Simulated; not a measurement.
# Ca2I4, r2SCAN: a self-consistent calculation at fixed positions

Program: an electronic-structure code (development build), plane waves with its own PAW datasets. The cell is strained, with displaced atoms. It was generated, and needn't be a real material.

## Input

Lengths are in Å, energies in eV and positions fractional. Keys for the starting density, mixing and convergence are left out.

```yaml
crystal:
  lattice:
    - [6.621355, 3.938612, -0.038283]
    - [-2.129482, 3.804142, -0.100547]
    - [2.294302, 3.718928, 6.798734]
  atoms:
    - { symbol: Ca, position: [0.970605, 0.97408, 0.047839] }
    - { symbol: Ca, position: [0.560541, 0.470405, 0.948203] }
    - { symbol: I, position: [0.047625, 0.331876, 0.227605] }
    - { symbol: I, position: [0.544364, 0.842981, 0.284201] }
    - { symbol: I, position: [0.452752, 0.163651, 0.762644] }
    - { symbol: I, position: [0.98581, 0.616984, 0.745178] }
kpoints:
  mp_grid: { grid: [3, 4, 3], shift: [0.5, 0.0, 0.0] }
magnetization:
  spin_polarized: false
scf:
  occupations: { method: methfessel_paxton, width: 0.098 }
  lower_state_search: "off"
hamiltonian:
  pseudopotentials: { kind: paw }
  xc: r2scan
basis:
  ecutwfc: 500
```

## Result

- Free energy: -33765.0267 eV per cell, -5627.5045 eV per atom (its zero depends on the PAW datasets)
- Energy extrapolated to zero smearing: -33765.0267 eV per cell
- Valence electrons: 88
- k-points at the start of the run: 19
- Spin: not polarised

Electrons near each atom are the smooth valence density's integral over a sphere (radii in Å: Ca 1.40, I 1.40). The spheres may overlap, only waves up to 11 Å⁻¹ are summed, and the values aren't ionic charges.

| Atom | Electrons |
|---|---|
| Ca 1 | 8.55 |
| Ca 2 | 8.48 |
| I 3 | 15.25 |
| I 4 | 15.15 |
| I 5 | 15.23 |
| I 6 | 15.18 |

Long-wave Fourier components of the smooth valence density, as its integral over the cell times exp(-iG·r), in electrons:

| h k l | d, Å | Re | Im |
|---|---|---|---|
| 0 0 1 | 6.862 | 15.8 | 0.60 |
| 1 0 0 | 6.742 | 1.01 | 1.35 |
| 1 0 1 | 6.690 | 6.24 | -1.87 |
| 0 1 0 | 4.207 | -2.07 | -3.08 |
| 0 1 1 | 4.097 | 1.00 | -12.8 |
| 1 0 -1 | 3.949 | 1.52 | 5.57 |
| 1 0 2 | 3.918 | -3.17 | -12.5 |
| 2 0 1 | 3.851 | -9.77 | 0.56 |
| 1 1 1 | 3.833 | -18.0 | 1.16 |
| 1 -1 0 | 3.749 | -5.17 | -0.68 |
| 0 0 2 | 3.431 | -33.5 | 2.93 |
| 1 1 0 | 3.412 | -22.4 | 0.16 |
| 2 0 0 | 3.371 | 48.9 | -5.94 |
| 2 0 2 | 3.345 | -25.6 | 3.35 |

This state isn't known to be the ground state.
